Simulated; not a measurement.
# SO2, PBEsol with spin-orbit coupling: a self-consistent calculation at fixed positions

Program: an electronic-structure code (development build), plane waves with its own PAW datasets. The cell is a known structure type with other elements put in, at an estimated volume, with no exact symmetry. It was generated, and needn't be a real material.

## Input

Lengths are in Å, energies in eV and positions fractional. Keys for the starting density, mixing and convergence are left out.

```yaml
crystal:
  lattice:
    - [0.0124856, 2.5160754, 2.54942054]
    - [2.54559528, 0.01300092, 2.54890522]
    - [2.55333003, 2.52329681, 0.00526518]
  atoms:
    - { symbol: S, position: [0.055678, 0.954354, 0.993492] }
    - { symbol: O, position: [0.246916, 0.25731, 0.255454] }
    - { symbol: O, position: [0.707923, 0.770459, 0.756152] }
kpoints:
  mp_grid: { grid: [6, 6, 6], shift: [0.5, 0.5, 0.5] }
magnetization:
  noncollinear: true
  spin_orbit: true
scf:
  occupations: { method: methfessel_paxton, width: 0.2501 }
hamiltonian:
  pseudopotentials: { kind: paw_fr }
  xc: pbesol
basis:
  ecutwfc: 420
```

## Result

- Free energy: -2000.4604 eV per cell, -666.8201 eV per atom (its zero depends on the PAW datasets)
- Energy extrapolated to zero smearing: -2000.4622 eV per cell
- Valence electrons: 18
- k-points at the start of the run: 108
- Spin: spinor wavefunctions, with every site's spin moment under 0.01 μB

Electrons near each atom are the smooth valence density's integral over a sphere (radii in Å: S 1.32, O 0.95). The spheres may overlap, only waves up to 11 Å⁻¹ are summed, and the values aren't ionic charges.

| Atom | Electrons |
|---|---|
| S 1 | 4.99 |
| O 2 | 5.44 |
| O 3 | 5.48 |

Long-wave Fourier components of the smooth valence density, as its integral over the cell times exp(-iG·r), in electrons:

| h k l | d, Å | Re | Im |
|---|---|---|---|
| 1 1 1 | 2.938 | 2.90 | -0.04 |
| 0 0 1 | 2.930 | 2.24 | 0.08 |
| 1 0 0 | 2.919 | 1.04 | -0.77 |
| 0 1 0 | 2.918 | 2.47 | 0.50 |
| 1 1 0 | 2.546 | -6.03 | -0.52 |
| 0 1 1 | 2.543 | -6.08 | 1.46 |
| 1 0 1 | 2.513 | -6.01 | -1.26 |
| 1 2 1 | 1.801 | 5.43 | -0.23 |
| 1 0 -1 | 1.798 | 5.31 | 0.72 |
| 1 1 2 | 1.795 | 5.40 | -0.09 |
| 2 1 1 | 1.791 | 5.21 | 0.63 |
| 0 1 -1 | 1.787 | 5.36 | -0.14 |
| 1 -1 0 | 1.780 | 5.08 | 0.86 |
| 1 2 2 | 1.537 | -0.07 | 0.04 |

This state isn't known to be the ground state.
